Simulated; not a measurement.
# Zn2Os4, a composed functional: a self-consistent calculation at fixed positions

Program: an electronic-structure code (development build), plane waves with its own PAW datasets. The cell is a known structure type with other elements put in, at an estimated volume. It was generated, and needn't be a real material.

## Input

Lengths are in Å, energies in eV and positions fractional. Keys for the starting density, mixing and convergence are left out.

```yaml
crystal:
  lattice:
    - [0.0, 3.424885, 3.424885]
    - [3.424885, 0.0, 3.424885]
    - [3.424885, 3.424885, 0.0]
  atoms:
    - { symbol: Zn, position: [0.0, 0.0, 0.0] }
    - { symbol: Zn, position: [0.25, 0.25, 0.25] }
    - { symbol: Os, position: [0.625, 0.625, 0.625] }
    - { symbol: Os, position: [0.125, 0.625, 0.625] }
    - { symbol: Os, position: [0.625, 0.625, 0.125] }
    - { symbol: Os, position: [0.625, 0.125, 0.625] }
kpoints:
  mp_grid: { grid: [5, 5, 5], shift: [0.0, 0.0, 0.0] }
magnetization:
  spin_polarized: false
scf:
  occupations: { method: fermi_dirac }
  lower_state_search: "off"
hamiltonian:
  pseudopotentials: { kind: paw }
  xc: { exchange: slater, correlation: pbe }
basis:
  ecutwfc: 420
```

## Result

- Free energy: -50541.9065 eV per cell, -8423.6511 eV per atom (its zero depends on the PAW datasets)
- Energy extrapolated to zero smearing: -50541.8091 eV per cell
- Valence electrons: 88
- k-points at the start of the run: 10
- Spin: not polarised

Electrons near each atom are the smooth valence density's integral over a sphere (radii in Å: Zn 1.40, Os 1.40). The spheres may overlap, only waves up to 11 Å⁻¹ are summed, and the values aren't ionic charges.

| Atom | Electrons |
|---|---|
| Zn 1 | 11.46 |
| Zn 2 | 11.46 |
| Os 3 | 15.79 |
| Os 4 | 15.79 |
| Os 5 | 15.79 |
| Os 6 | 15.79 |

Long-wave Fourier components of the smooth valence density, as its integral over the cell times exp(-iG·r), in electrons:

| h k l | d, Å | Re | Im |
|---|---|---|---|
| 0 0 1 | 3.955 | -6.48 | 6.48 |
| 0 1 0 | 3.955 | -6.48 | 6.48 |
| 1 0 0 | 3.955 | -6.48 | 6.48 |
| 1 1 1 | 3.955 | -6.48 | -6.48 |
| 0 1 -1 | 2.422 | 14.7 | 0.00 |
| 1 0 -1 | 2.422 | 14.7 | 0.00 |
| 1 1 2 | 2.422 | 14.7 | 0.00 |
| 1 2 1 | 2.422 | 14.7 | 0.00 |
| 1 -1 0 | 2.422 | 14.7 | 0.00 |
| 2 1 1 | 2.422 | 14.7 | 0.00 |
| 0 1 2 | 2.065 | 14.1 | 14.1 |
| 0 2 1 | 2.065 | 14.1 | 14.1 |
| 1 0 2 | 2.065 | 14.1 | 14.1 |
| 1 1 -1 | 2.065 | 14.1 | -14.1 |

This state isn't known to be the ground state.
